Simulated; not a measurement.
# Cs3GaAs6, r2SCAN: a self-consistent calculation at fixed positions

Program: an electronic-structure code (development build), plane waves with its own PAW datasets. The cell is a known structure type with other elements put in, at an estimated volume. It was generated, and needn't be a real material.

## Input

Lengths are in Å, energies in eV and positions fractional. Keys for the starting density, mixing and convergence are left out.

```yaml
crystal:
  lattice:
    - [0.0, 5.160912, 5.160912]
    - [5.160912, 0.0, 5.160912]
    - [5.160912, 5.160912, 0.0]
  atoms:
    - { symbol: Cs, position: [0.75, 0.75, 0.75] }
    - { symbol: Cs, position: [0.25, 0.25, 0.25] }
    - { symbol: Cs, position: [0.0, 0.0, 0.0] }
    - { symbol: Ga, position: [0.5, 0.5, 0.5] }
    - { symbol: As, position: [0.2965, 0.7035, 0.7035] }
    - { symbol: As, position: [0.7035, 0.2965, 0.7035] }
    - { symbol: As, position: [0.7035, 0.2965, 0.2965] }
    - { symbol: As, position: [0.2965, 0.7035, 0.2965] }
    - { symbol: As, position: [0.7035, 0.7035, 0.2965] }
    - { symbol: As, position: [0.2965, 0.2965, 0.7035] }
kpoints:
  mp_grid: { grid: [3, 3, 3], shift: [0.0, 0.0, 0.0] }
magnetization:
  spin_polarized: false
scf:
  occupations: { method: fermi_dirac }
  lower_state_search: "off"
hamiltonian:
  pseudopotentials: { kind: paw }
  xc: r2scan
basis:
  ecutwfc: 500
```

## Result

- Free energy: -50026.5684 eV per cell, -5002.6568 eV per atom (its zero depends on the PAW datasets)
- Energy extrapolated to zero smearing: -50026.4456 eV per cell
- Valence electrons: 130
- k-points at the start of the run: 4
- Spin: not polarised

Electrons near each atom are the smooth valence density's integral over a sphere (radii in Å: Cs 1.40, Ga 1.40, As 1.40). The spheres may overlap, only waves up to 11 Å⁻¹ are summed, and the values aren't ionic charges.

| Atom | Electrons |
|---|---|
| Cs 1 | 6.72 |
| Cs 2 | 6.72 |
| Cs 3 | 6.78 |
| Ga 4 | 14.40 |
| As 5 | 14.16 |
| As 6 | 14.16 |
| As 7 | 14.16 |
| As 8 | 14.16 |
| As 9 | 14.16 |
| As 10 | 14.16 |

Long-wave Fourier components of the smooth valence density, as its integral over the cell times exp(-iG·r), in electrons:

| h k l | d, Å | Re | Im |
|---|---|---|---|
| 0 0 1 | 5.959 | -28.2 | 0.00 |
| 0 1 0 | 5.959 | -28.2 | 0.00 |
| 1 0 0 | 5.959 | -28.2 | 0.00 |
| 1 1 1 | 5.959 | -28.2 | 0.00 |
| 0 1 1 | 5.161 | 35.1 | 0.00 |
| 1 0 1 | 5.161 | 35.1 | 0.00 |
| 1 1 0 | 5.161 | 35.1 | 0.00 |
| 0 1 -1 | 3.649 | 7.21 | 0.00 |
| 1 0 -1 | 3.649 | 7.21 | 0.00 |
| 1 1 2 | 3.649 | 7.21 | 0.00 |
| 1 2 1 | 3.649 | 7.21 | 0.00 |
| 1 -1 0 | 3.649 | 7.21 | 0.00 |
| 2 1 1 | 3.649 | 7.21 | 0.00 |
| 0 1 2 | 3.112 | -2.04 | 0.00 |

This state isn't known to be the ground state.
